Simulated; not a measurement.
# Cs2Hg2Br6, PBE: a self-consistent calculation at fixed positions

Program: an electronic-structure code (development build), plane waves with its own PAW datasets. The cell is a slab in vacuum. It was generated, and needn't be a real material.

## Input

Lengths are in Å, energies in eV and positions fractional. Keys for the starting density, mixing and convergence are left out.

```yaml
crystal:
  lattice:
    - [5.761774, 0.0, 0.0]
    - [0.021886, -5.675172, 0.0]
    - [0.0, 0.0, 23.764488]
  atoms:
    - { symbol: Cs, position: [0.033008, 0.941068, 0.188882] }
    - { symbol: Cs, position: [0.076535, 0.887916, 0.431821] }
    - { symbol: Hg, position: [0.500708, 0.476043, 0.063976] }
    - { symbol: Hg, position: [0.552812, 0.422685, 0.305277] }
    - { symbol: Br, position: [0.522746, 0.97641, 0.060691] }
    - { symbol: Br, position: [0.55362, 0.915967, 0.308027] }
    - { symbol: Br, position: [0.010986, 0.501974, 0.062161] }
    - { symbol: Br, position: [0.04134, 0.417803, 0.308446] }
    - { symbol: Br, position: [0.53317, 0.458017, 0.189133] }
    - { symbol: Br, position: [0.573772, 0.37604, 0.429538] }
kpoints:
  mp_grid: { grid: [3, 3, 1], shift: [0.0, 0.0, 0.0] }
magnetization:
  spin_polarized: false
scf:
  occupations: { method: fermi_dirac }
  lower_state_search: "off"
hamiltonian:
  pseudopotentials: { kind: paw }
  xc: pbe
basis:
  ecutwfc: 420
```

## Result

- Free energy: -55676.8792 eV per cell, -5567.6879 eV per atom (its zero depends on the PAW datasets)
- Energy extrapolated to zero smearing: -55676.8336 eV per cell
- Valence electrons: 100
- k-points at the start of the run: 5
- Spin: not polarised

Electrons near each atom are the smooth valence density's integral over a sphere (radii in Å: Cs 1.40, Hg 1.40, Br 1.40). The spheres may overlap, only waves up to 11 Å⁻¹ are summed, and the values aren't ionic charges.

| Atom | Electrons |
|---|---|
| Cs 1 | 6.67 |
| Cs 2 | 6.66 |
| Hg 3 | 18.35 |
| Hg 4 | 18.38 |
| Br 5 | 5.97 |
| Br 6 | 6.03 |
| Br 7 | 5.97 |
| Br 8 | 6.02 |
| Br 9 | 6.02 |
| Br 10 | 6.01 |

Long-wave Fourier components of the smooth valence density, as its integral over the cell times exp(-iG·r), in electrons:

| h k l | d, Å | Re | Im |
|---|---|---|---|
| 0 0 1 | 23.765 | 11.0 | -65.7 |
| 0 0 2 | 11.882 | -2.94 | -0.75 |
| 0 0 3 | 7.921 | 22.6 | -21.3 |
| 0 0 4 | 5.941 | 2.38 | -32.8 |
| 1 0 0 | 5.762 | -32.0 | 5.97 |
| 0 1 0 | 5.675 | -30.9 | -8.72 |
| 1 0 1 | 5.599 | -4.81 | 19.5 |
| 1 0 -1 | 5.599 | -15.8 | -22.2 |
| 0 1 1 | 5.520 | -18.1 | 21.5 |
| 0 1 -1 | 5.520 | -3.41 | -18.7 |
| 1 0 2 | 5.184 | -2.89 | -2.56 |
| 1 0 -2 | 5.184 | 3.69 | -6.03 |
| 0 1 2 | 5.121 | 4.47 | 6.97 |
| 0 1 -2 | 5.121 | -4.06 | 1.67 |

This state isn't known to be the ground state.
